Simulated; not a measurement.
# CH4, a composed functional: a self-consistent calculation at fixed positions

Program: an electronic-structure code (development build), plane waves with its own PAW datasets. The system is an isolated atom, molecule or cluster in a periodic box.

## Input

Lengths are in Å, energies in eV and positions fractional. Keys for the starting density, mixing and convergence are left out.

```yaml
crystal:
  lattice:
    - [11.36741, 0.0, 0.0]
    - [0.0, 11.448579, 0.0]
    - [0.0, 0.0, 11.616203]
  atoms:
    - { symbol: C, position: [0.465833579, 0.476782186, 0.503258954] }
    - { symbol: H, position: [0.432552391, 0.441665315, 0.576711905] }
    - { symbol: H, position: [0.44069113, 0.570514348, 0.496506591] }
    - { symbol: H, position: [0.439922077, 0.429485652, 0.423288095] }
    - { symbol: H, position: [0.567447609, 0.482879901, 0.513116841] }
kpoints:
  mp_grid: { grid: [1, 1, 1], shift: [0.0, 0.0, 0.0] }
magnetization:
  spin_polarized: false
scf:
  occupations: { method: gaussian, width: 0.0344 }
  lower_state_search: "off"
hamiltonian:
  pseudopotentials: { kind: paw }
  xc: { exchange: r2scan, correlation: pbe }
basis:
  ecutwfc: 500
```

## Result

- Free energy: -317.0047 eV per cell, -63.4009 eV per atom (its zero depends on the PAW datasets)
- Energy extrapolated to zero smearing: -317.0047 eV per cell
- Valence electrons: 8
- k-points at the start of the run: 1
- Spin: not polarised

Electrons near each atom are the smooth valence density's integral over a sphere (radii in Å: C 1.06, H 0.66). The spheres may overlap, only waves up to 11 Å⁻¹ are summed, and the values aren't ionic charges.

| Atom | Electrons |
|---|---|
| C 1 | 4.57 |
| H 2 | 0.98 |
| H 3 | 0.85 |
| H 4 | 0.85 |
| H 5 | 0.80 |

Long-wave Fourier components of the smooth valence density, as its integral over the cell times exp(-iG·r), in electrons:

| h k l | d, Å | Re | Im |
|---|---|---|---|
| 0 0 1 | 11.616 | -7.53 | 0.13 |
| 0 1 0 | 11.449 | -7.45 | -1.01 |
| 1 0 0 | 11.367 | -7.35 | -1.53 |
| 0 1 1 | 8.154 | 7.02 | 0.77 |
| 0 1 -1 | 8.154 | 7.02 | 1.05 |
| 1 0 1 | 8.124 | 6.92 | 1.29 |
| 1 0 -1 | 8.124 | 6.93 | 1.52 |
| 1 1 0 | 8.066 | 6.64 | 2.32 |
| 1 -1 0 | 8.066 | 7.05 | 0.46 |
| 1 1 1 | 6.626 | -6.29 | -1.99 |
| 1 1 -1 | 6.626 | -6.29 | -2.24 |
| 1 -1 1 | 6.626 | -6.64 | -0.32 |
| 1 -1 -1 | 6.626 | -6.63 | -0.57 |
| 0 0 2 | 5.808 | 6.30 | -0.24 |

This state isn't known to be the ground state.
